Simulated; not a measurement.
# Tm2Se2, PBE: a self-consistent calculation at fixed positions

Program: an electronic-structure code (development build), plane waves with its own PAW datasets. The cell is a slab in vacuum. It was generated, and needn't be a real material.

## Input

Lengths are in Å, energies in eV and positions fractional. Keys for the starting density, mixing and convergence are left out.

```yaml
crystal:
  lattice:
    - [3.989938, 0.0, 0.0]
    - [2.01515, 3.466909, 0.0]
    - [0.0, 0.0, 14.825467]
  atoms:
    - { symbol: Tm, position: [0.558126, 0.619256, 0.042976] }
    - { symbol: Tm, position: [0.919215, 0.87033, 0.269323] }
    - { symbol: Se, position: [0.201852, 0.199621, 0.163711] }
    - { symbol: Se, position: [0.560792, 0.61977, 0.370344] }
kpoints:
  mp_grid: { grid: [5, 5, 1], shift: [0.5, 0.0, 0.0] }
magnetization:
  spin_polarized: false
scf:
  occupations: { method: fermi_dirac }
  lower_state_search: "off"
hamiltonian:
  pseudopotentials: { kind: paw }
  xc: pbe
basis:
  ecutwfc: 420
```

## Result

- Free energy: -36765.5514 eV per cell, -9191.3879 eV per atom (its zero depends on the PAW datasets)
- Energy extrapolated to zero smearing: -36765.1901 eV per cell
- Valence electrons: 78
- k-points at the start of the run: 13
- Spin: not polarised

Electrons near each atom are the smooth valence density's integral over a sphere (radii in Å: Tm 1.40, Se 1.40). The spheres may overlap, only waves up to 11 Å⁻¹ are summed, and the values aren't ionic charges.

| Atom | Electrons |
|---|---|
| Tm 1 | 20.82 |
| Tm 2 | 21.00 |
| Se 3 | 15.23 |
| Se 4 | 15.05 |

Long-wave Fourier components of the smooth valence density, as the integral over the cell of the density times exp(-iG·r), in electrons:

| h k l | d, Å | Re | Im |
|---|---|---|---|
| 0 0 1 | 14.825 | 16.2 | -53.3 |
| 0 0 2 | 7.413 | -10.3 | -4.11 |
| 0 0 3 | 4.942 | 17.1 | -5.60 |
| 0 0 4 | 3.706 | 4.61 | -15.1 |
| 1 1 0 | 3.467 | 6.96 | -16.5 |
| 0 1 0 | 3.467 | -5.74 | 20.8 |
| 1 0 0 | 3.450 | -8.47 | 7.34 |
| 1 1 1 | 3.376 | -3.25 | -14.2 |
| 1 1 -1 | 3.376 | -0.16 | -11.2 |
| 0 1 1 | 3.376 | 6.06 | -6.74 |
| 0 1 -1 | 3.376 | -17.0 | 3.30 |
| 1 0 1 | 3.360 | -4.31 | -9.36 |
| 1 0 -1 | 3.360 | -10.9 | 1.41 |
| 1 1 2 | 3.140 | -0.71 | -13.9 |

This state isn't known to be the ground state. Spin polarisation was switched off, and a magnetic state may lie much lower.
